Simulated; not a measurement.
# Sn4Pd4La4, a composed functional: a self-consistent calculation at fixed positions

Program: an electronic-structure code (development build), plane waves with its own PAW datasets. The cell is a known structure type with other elements put in, at an estimated volume. It was generated, and needn't be a real material.

## Input

Lengths are in Å, energies in eV and positions fractional. Keys for the starting density, mixing and convergence are left out.

```yaml
crystal:
  lattice:
    - [7.416568, 0.0, 0.0]
    - [0.0, 4.693954, 0.0]
    - [0.0, 0.0, 8.044319]
  atoms:
    - { symbol: Sn, position: [0.301, 0.25, 0.41] }
    - { symbol: Sn, position: [0.199, 0.75, 0.91] }
    - { symbol: Sn, position: [0.801, 0.25, 0.09] }
    - { symbol: Sn, position: [0.699, 0.75, 0.59] }
    - { symbol: Pd, position: [0.199, 0.25, 0.09] }
    - { symbol: Pd, position: [0.301, 0.75, 0.59] }
    - { symbol: Pd, position: [0.699, 0.25, 0.41] }
    - { symbol: Pd, position: [0.801, 0.75, 0.91] }
    - { symbol: La, position: [0.0, 0.25, 0.7] }
    - { symbol: La, position: [0.5, 0.75, 0.2] }
    - { symbol: La, position: [0.5, 0.25, 0.8] }
    - { symbol: La, position: [0.0, 0.75, 0.3] }
kpoints:
  mp_grid: { grid: [3, 4, 3], shift: [0.5, 0.5, 0.5] }
magnetization:
  spin_polarized: false
scf:
  occupations: { method: fermi_dirac }
  lower_state_search: "off"
hamiltonian:
  pseudopotentials: { kind: paw }
  xc: { exchange: rpbe, correlation: lda }
basis:
  ecutwfc: 420
```

## Result

- Free energy: -77795.1164 eV per cell, -6482.9264 eV per atom (its zero depends on the PAW datasets)
- Energy extrapolated to zero smearing: -77794.9572 eV per cell
- Valence electrons: 172
- k-points at the start of the run: 8
- Spin: not polarised

Electrons near each atom are the smooth valence density's integral over a sphere (radii in Å: Sn 1.40, Pd 1.40, La 1.40). The spheres may overlap, only waves up to 11 Å⁻¹ are summed, and the values aren't ionic charges.

| Atom | Electrons |
|---|---|
| Sn 1 | 12.49 |
| Sn 2 | 12.49 |
| Sn 3 | 12.49 |
| Sn 4 | 12.49 |
| Pd 5 | 17.40 |
| Pd 6 | 17.40 |
| Pd 7 | 17.40 |
| Pd 8 | 17.40 |
| La 9 | 8.28 |
| La 10 | 8.28 |
| La 11 | 8.28 |
| La 12 | 8.28 |

Long-wave Fourier components of the smooth valence density, as its integral over the cell times exp(-iG·r), in electrons:

| h k l | d, Å | Re | Im |
|---|---|---|---|
| 1 0 1 | 5.453 | 19.5 | 0.00 |
| 1 0 -1 | 5.453 | 19.5 | 0.00 |
| 0 1 1 | 4.054 | -29.2 | 0.00 |
| 0 1 -1 | 4.054 | 29.2 | 0.00 |
| 0 0 2 | 4.022 | 21.8 | 0.00 |
| 2 0 0 | 3.708 | -52.4 | 0.00 |
| 1 1 1 | 3.557 | -12.2 | 0.00 |
| 1 1 -1 | 3.557 | -12.2 | 0.00 |
| 1 -1 1 | 3.557 | 12.2 | 0.00 |
| 1 -1 -1 | 3.557 | 12.2 | 0.00 |
| 1 0 2 | 3.536 | -13.1 | 0.00 |
| 1 0 -2 | 3.536 | 13.1 | 0.00 |
| 2 0 1 | 3.368 | -4.71 | 0.00 |
| 2 0 -1 | 3.368 | 4.71 | 0.00 |

This state isn't known to be the ground state.
